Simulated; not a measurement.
# Fe2O2Cl2, r2SCAN: a self-consistent calculation at fixed positions

Program: an electronic-structure code (development build), plane waves with its own PAW datasets. The cell is strained, with displaced atoms. It was generated, and needn't be a real material.

## Input

Lengths are in Å, energies in eV and positions fractional. Keys for the starting density, mixing and convergence are left out.

```yaml
crystal:
  lattice:
    - [3.705632, -0.023287, 0.047913]
    - [-0.049369, 7.993157, 0.070716]
    - [0.042163, 0.029354, 3.276104]
  atoms:
    - { symbol: Fe, position: [0.010981, 0.048491, 0.50004] }
    - { symbol: Fe, position: [0.547215, 0.890433, 0.01232] }
    - { symbol: O, position: [0.997317, 0.90462, 0.965961] }
    - { symbol: O, position: [0.516228, 0.061265, 0.520735] }
    - { symbol: Cl, position: [0.027736, 0.29481, 0.006536] }
    - { symbol: Cl, position: [0.475183, 0.682835, 0.495541] }
kpoints:
  mp_grid: { grid: [5, 3, 6], shift: [0.5, 0.5, 0.5] }
magnetization:
  spin_polarized: false
scf:
  occupations: { method: gaussian, width: 0.0127 }
  lower_state_search: "off"
hamiltonian:
  pseudopotentials: { kind: paw }
  xc: r2scan
basis:
  ecutwfc: 500
```

## Result

- Free energy: -12274.7316 eV per cell, -2045.7886 eV per atom (its zero depends on the PAW datasets)
- Energy extrapolated to zero smearing: -12274.7312 eV per cell
- Valence electrons: 58
- k-points at the start of the run: 45
- Spin: not polarised

Electrons near each atom are the smooth valence density's integral over a sphere (radii in Å: Fe 1.40, O 0.95, Cl 1.28). The spheres may overlap, only waves up to 11 Å⁻¹ are summed, and the values aren't ionic charges.

| Atom | Electrons |
|---|---|
| Fe 1 | 16.37 |
| Fe 2 | 16.58 |
| O 3 | 5.81 |
| O 4 | 5.70 |
| Cl 5 | 6.11 |
| Cl 6 | 6.20 |

Long-wave Fourier components of the smooth valence density, as its integral over the cell times exp(-iG·r), in electrons:

| h k l | d, Å | Re | Im |
|---|---|---|---|
| 0 1 0 | 7.992 | 31.6 | 5.74 |
| 0 2 0 | 3.996 | 11.2 | 5.49 |
| 1 0 0 | 3.704 | 0.48 | 1.98 |
| 1 -1 0 | 3.377 | 5.04 | 16.7 |
| 1 1 0 | 3.345 | 0.13 | -10.9 |
| 0 0 1 | 3.275 | -0.11 | 0.41 |
| 0 1 1 | 3.050 | -1.93 | 8.78 |
| 0 1 -1 | 3.011 | -2.32 | 7.32 |
| 1 -2 0 | 2.734 | 8.21 | 6.90 |
| 1 2 0 | 2.700 | 1.51 | -4.76 |
| 0 3 0 | 2.664 | 7.03 | 2.23 |
| 0 2 1 | 2.556 | -7.98 | 26.2 |
| 0 2 -1 | 2.511 | -8.55 | 24.4 |
| 1 0 1 | 2.486 | -7.06 | 4.35 |

This state isn't known to be the ground state.
